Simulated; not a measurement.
# SrCrO3, a composed functional: a self-consistent calculation at fixed positions

Program: an electronic-structure code (development build), plane waves with its own PAW datasets. The cell is a known structure type with other elements put in, at an estimated volume. It was generated, and needn't be a real material.

## Input

Lengths are in Å, energies in eV and positions fractional. Keys for the starting density, mixing and convergence are left out.

```yaml
crystal:
  lattice:
    - [4.04488431, 0.0, 0.0]
    - [0.0, 4.04488431, 0.0]
    - [0.0, 0.0, 4.04488431]
  atoms:
    - { symbol: Sr, position: [0.5, 0.5, 0.5], spin: 0.0 }
    - { symbol: Cr, position: [0.0, 0.0, 0.0], spin: 3.0 }
    - { symbol: O, position: [0.5, 0.0, 0.0], spin: 0.0 }
    - { symbol: O, position: [0.0, 0.5, 0.0], spin: 0.0 }
    - { symbol: O, position: [0.0, 0.0, 0.5], spin: 0.0 }
kpoints:
  mp_grid: { grid: [3, 3, 3], shift: [0, 0, 0] }
magnetization:
  spin_polarized: true
scf:
  occupations: { method: methfessel_paxton, width: 0.0805 }
hamiltonian:
  pseudopotentials: { kind: paw }
  xc:
    exchange: pbe
    correlation: pbe
    exx: { coeff: 0.16, omega: 0.151 }
basis:
  ecutwfc: 420
```

## Result

The hybrid ran on the mesh above. Its free energy and density were then corrected to a 5×5×5 mesh, by adding the change that a PBE run showed between the two meshes.

- Free energy: -8628.3735 eV per cell, -1725.6747 eV per atom (its zero depends on the PAW datasets)
- Valence electrons: 42
- Spin: collinear
- Total spin moment of the cell: about 2.0 μB

Electrons near each atom are the smooth valence density's integral over a sphere (radii in Å: Sr 1.40, Cr 1.40, O 0.95). The spheres may overlap, only waves up to 11 Å⁻¹ are summed, and the values aren't ionic charges. The spin moments are the program's own, from other spheres that don't overlap.

| Atom | Electrons | Spin moment, μB |
|---|---|---|
| Sr 1 | 7.96 | 0.00 |
| Cr 2 | 13.64 | 1.85 |
| O 3 | 5.64 | -0.05 |
| O 4 | 5.64 | -0.04 |
| O 5 | 5.64 | -0.05 |

Long-wave Fourier components of the smooth valence density, as its integral over the cell times exp(-iG·r), in electrons:

| h k l | d, Å | Re | Im |
|---|---|---|---|
| 0 0 1 | 4.045 | 9.73 | 0.00 |
| 0 1 0 | 4.045 | 9.73 | 0.00 |
| 1 0 0 | 4.045 | 9.73 | 0.00 |
| 0 1 1 | 2.860 | 8.84 | 0.00 |
| 0 1 -1 | 2.860 | 8.78 | 0.00 |
| 1 0 1 | 2.860 | 8.79 | 0.00 |
| 1 0 -1 | 2.860 | 8.85 | 0.00 |
| 1 1 0 | 2.860 | 8.78 | 0.00 |
| 1 -1 0 | 2.860 | 8.84 | 0.00 |
| 1 1 1 | 2.335 | -6.56 | 0.00 |
| 1 1 -1 | 2.335 | -6.56 | 0.00 |
| 1 -1 1 | 2.335 | -6.56 | 0.00 |
| 1 -1 -1 | 2.335 | -6.58 | 0.00 |
| 0 0 2 | 2.022 | 18.1 | 0.00 |

This state isn't known to be the ground state.
